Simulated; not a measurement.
# CsF6Nb, a composed functional: a self-consistent calculation at fixed positions

Program: an electronic-structure code (development build), plane waves with its own PAW datasets. The cell is strained, with displaced atoms. It was generated, and needn't be a real material.

## Input

Lengths are in Å, energies in eV and positions fractional. Keys for the starting density, mixing and convergence are left out.

```yaml
crystal:
  lattice:
    - [3.942825, 2.246961, 2.695653]
    - [-3.998448, 2.307836, 2.725253]
    - [0.024908, -4.582375, 2.73347]
  atoms:
    - { symbol: Cs, position: [0.000784, 0.015533, 0.003473] }
    - { symbol: F, position: [0.22569, 0.586008, 0.303724] }
    - { symbol: F, position: [0.305869, 0.200367, 0.588241] }
    - { symbol: F, position: [0.577546, 0.292936, 0.216885] }
    - { symbol: F, position: [0.815358, 0.428004, 0.702824] }
    - { symbol: F, position: [0.708899, 0.782766, 0.430609] }
    - { symbol: F, position: [0.407735, 0.693396, 0.780968] }
    - { symbol: Nb, position: [0.502425, 0.482678, 0.492253] }
kpoints:
  mp_grid: { grid: [3, 2, 2], shift: [0, 0, 0] }
magnetization:
  spin_polarized: false
scf:
  occupations: { method: fermi_dirac }
hamiltonian:
  pseudopotentials: { kind: paw }
  xc: { preset: r2scan0, exx: 0.121 }
basis:
  ecutwfc: 500
```

## Result

The hybrid ran on the mesh above. Its free energy and density were then corrected to a 4×4×4 mesh, by adding the change that an r2SCAN run showed between the two meshes.

- Free energy: -15116.1398 eV per cell, -1889.5175 eV per atom (its zero depends on the PAW datasets)
- Valence electrons: 64
- k-points at the start of the run: 8
- Spin: not polarised

Electrons near each atom are the smooth valence density's integral over a sphere (radii in Å: Cs 1.40, F 0.96, Nb 1.40). The spheres may overlap, only waves up to 11 Å⁻¹ are summed, and the values aren't ionic charges.

| Atom | Electrons |
|---|---|
| Cs 1 | 6.68 |
| F 2 | 6.79 |
| F 3 | 6.78 |
| F 4 | 6.83 |
| F 5 | 6.75 |
| F 6 | 6.77 |
| F 7 | 6.76 |
| Nb 8 | 12.43 |

Long-wave Fourier components of the smooth valence density, as its integral over the cell times exp(-iG·r), in electrons:

| h k l | d, Å | Re | Im |
|---|---|---|---|
| 0 1 0 | 5.284 | -15.9 | -1.03 |
| 0 0 1 | 5.267 | -16.7 | 0.29 |
| 1 0 0 | 5.209 | -15.2 | -0.69 |
| 0 1 -1 | 3.989 | 13.0 | -0.32 |
| 1 -1 0 | 3.970 | 11.8 | -0.83 |
| 1 0 -1 | 3.937 | 12.3 | -1.89 |
| 0 1 1 | 3.516 | 10.9 | -0.51 |
| 1 0 1 | 3.508 | 12.0 | 1.17 |
| 1 1 0 | 3.494 | 10.8 | 0.51 |
| 1 -1 1 | 3.181 | -10.2 | 0.41 |
| 1 -1 -1 | 3.160 | -9.55 | 2.38 |
| 1 1 -1 | 3.154 | -10.1 | 1.30 |
| 1 1 1 | 2.718 | 22.6 | -2.52 |
| 0 2 0 | 2.642 | -3.83 | -1.34 |

This state isn't known to be the ground state.
